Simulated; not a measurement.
# Li2O8P2Ni2, PBE: a self-consistent calculation at fixed positions

Program: an electronic-structure code (development build), plane waves with its own PAW datasets. The cell is a slab in vacuum. It was generated, and needn't be a real material.

## Input

Lengths are in Å, energies in eV and positions fractional. Keys for the starting density, mixing and convergence are left out.

```yaml
crystal:
  lattice:
    - [6.281835, 0.0, 0.0]
    - [0.103304, -8.286374, 0.0]
    - [0.0, 0.0, 11.055663]
  atoms:
    - { symbol: Li, position: [0.777513, 0.92932, 0.189218] }
    - { symbol: Li, position: [0.253874, 0.300346, 0.197873] }
    - { symbol: O, position: [0.964723, 0.3807, 0.222189] }
    - { symbol: O, position: [0.424734, 0.831496, 0.187242] }
    - { symbol: O, position: [0.05409, 0.850919, 0.207824] }
    - { symbol: O, position: [0.549634, 0.375044, 0.186068] }
    - { symbol: P, position: [0.781025, 0.254904, 0.206869] }
    - { symbol: P, position: [0.265039, 0.967998, 0.197632] }
    - { symbol: O, position: [0.719731, 0.660275, 0.049415] }
    - { symbol: O, position: [0.25349, 0.067864, 0.09169] }
    - { symbol: O, position: [0.244144, 0.58643, 0.060999] }
    - { symbol: O, position: [0.729862, 0.134847, 0.070206] }
    - { symbol: Ni, position: [0.994065, 0.618374, 0.200553] }
    - { symbol: Ni, position: [0.501805, 0.615463, 0.191331] }
kpoints:
  mp_grid: { grid: [3, 2, 1], shift: [0.5, 0.0, 0.0] }
magnetization:
  spin_polarized: false
scf:
  occupations: { method: fermi_dirac }
  lower_state_search: "off"
hamiltonian:
  pseudopotentials: { kind: paw }
  xc: pbe
basis:
  ecutwfc: 420
```

## Result

- Free energy: -18129.6196 eV per cell, -1294.9728 eV per atom (its zero depends on the PAW datasets)
- Energy extrapolated to zero smearing: -18129.3907 eV per cell
- Valence electrons: 100
- k-points at the start of the run: 4
- Spin: not polarised

Electrons near each atom are the smooth valence density's integral over a sphere (radii in Å: Li 1.40, O 0.95, P 1.39, Ni 1.38). The spheres may overlap, only waves up to 11 Å⁻¹ are summed, and the values aren't ionic charges.

| Atom | Electrons |
|---|---|
| Li 1 | 3.00 |
| Li 2 | 3.02 |
| O 3 | 5.81 |
| O 4 | 5.90 |
| O 5 | 5.76 |
| O 6 | 5.62 |
| P 7 | 6.10 |
| P 8 | 8.48 |
| O 9 | 5.24 |
| O 10 | 5.87 |
| O 11 | 5.25 |
| O 12 | 5.43 |
| Ni 13 | 17.26 |
| Ni 14 | 17.53 |

Long-wave Fourier components of the smooth valence density, as its integral over the cell times exp(-iG·r), in electrons:

| h k l | d, Å | Re | Im |
|---|---|---|---|
| 0 0 1 | 11.056 | 45.2 | -78.6 |
| 0 1 0 | 8.286 | -20.7 | 21.0 |
| 0 1 1 | 6.631 | 11.3 | 27.3 |
| 0 1 -1 | 6.631 | -24.2 | -10.1 |
| 1 0 0 | 6.281 | -0.52 | -0.87 |
| 0 0 2 | 5.528 | -37.8 | -56.4 |
| 1 0 1 | 5.461 | -5.64 | -1.39 |
| 1 0 -1 | 5.461 | -2.18 | 1.31 |
| 1 1 0 | 5.036 | 6.49 | -5.40 |
| 1 -1 0 | 4.976 | -5.30 | -4.57 |
| 0 1 2 | 4.598 | 27.4 | -1.97 |
| 0 1 -2 | 4.598 | 2.94 | -22.0 |
| 1 1 1 | 4.583 | -2.39 | -6.94 |
| 1 1 -1 | 4.583 | 8.00 | 4.27 |

This state isn't known to be the ground state.
